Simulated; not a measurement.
# K2NaF6Mo, r2SCAN: a self-consistent calculation at fixed positions

Program: an electronic-structure code (development build), plane waves with its own PAW datasets. The cell is strained, with displaced atoms. It was generated, and needn't be a real material.

## Input

Lengths are in Å, energies in eV and positions fractional. Keys for the starting density, mixing and convergence are left out.

```yaml
crystal:
  lattice:
    - [-0.009234, 4.308158, 4.319097]
    - [4.309723, 0.001575, 4.308287]
    - [4.314564, 4.30219, -0.003266]
  atoms:
    - { symbol: K, position: [0.249614, 0.257181, 0.237714] }
    - { symbol: K, position: [0.744172, 0.764946, 0.764482] }
    - { symbol: Na, position: [0.494436, 0.512483, 0.49903] }
    - { symbol: F, position: [0.744673, 0.240952, 0.253917] }
    - { symbol: F, position: [0.240603, 0.767309, 0.231943] }
    - { symbol: F, position: [0.235846, 0.775072, 0.752342] }
    - { symbol: F, position: [0.766562, 0.245087, 0.759434] }
    - { symbol: F, position: [0.241612, 0.226554, 0.768227] }
    - { symbol: F, position: [0.774732, 0.75614, 0.248287] }
    - { symbol: Mo, position: [0.993489, 0.998447, 0.999771] }
kpoints:
  mp_grid: { grid: [4, 4, 4], shift: [0.0, 0.0, 0.5] }
magnetization:
  spin_polarized: false
scf:
  occupations: { method: gaussian, width: 0.0107 }
  lower_state_search: "off"
hamiltonian:
  pseudopotentials: { kind: paw }
  xc: r2scan
basis:
  ecutwfc: 500
```

## Result

- Free energy: -14409.0845 eV per cell, -1440.9084 eV per atom (its zero depends on the PAW datasets)
- Energy extrapolated to zero smearing: -14409.0828 eV per cell
- Valence electrons: 83
- k-points at the start of the run: 32
- Spin: not polarised

Electrons near each atom are the smooth valence density's integral over a sphere (radii in Å: K 1.40, Na 1.40, F 0.96, Mo 1.40). The spheres may overlap, only waves up to 11 Å⁻¹ are summed, and the values aren't ionic charges.

| Atom | Electrons |
|---|---|
| K 1 | 7.79 |
| K 2 | 7.79 |
| Na 3 | 8.46 |
| F 4 | 6.72 |
| F 5 | 6.74 |
| F 6 | 6.75 |
| F 7 | 6.75 |
| F 8 | 6.74 |
| F 9 | 6.75 |
| Mo 10 | 12.83 |

Long-wave Fourier components of the smooth valence density, as the integral over the cell of the density times exp(-iG·r), in electrons:

| h k l | d, Å | Re | Im |
|---|---|---|---|
| 1 0 0 | 4.989 | 5.53 | 0.09 |
| 0 0 1 | 4.980 | 6.02 | -0.07 |
| 1 1 1 | 4.975 | 5.70 | 0.72 |
| 0 1 0 | 4.973 | 6.86 | 0.62 |
| 0 1 1 | 4.317 | 17.4 | 1.33 |
| 1 1 0 | 4.315 | 17.5 | 0.15 |
| 1 0 1 | 4.304 | 17.4 | -0.27 |
| 1 0 -1 | 3.057 | 13.7 | -0.69 |
| 2 1 1 | 3.050 | 14.0 | 2.64 |
| 1 -1 0 | 3.050 | 13.7 | -0.69 |
| 1 2 1 | 3.047 | 13.7 | -1.81 |
| 1 1 2 | 3.046 | 13.4 | -1.16 |
| 0 1 -1 | 3.045 | 13.8 | -1.93 |
| 1 -1 -1 | 2.606 | 1.51 | -0.60 |

This state isn't known to be the ground state.
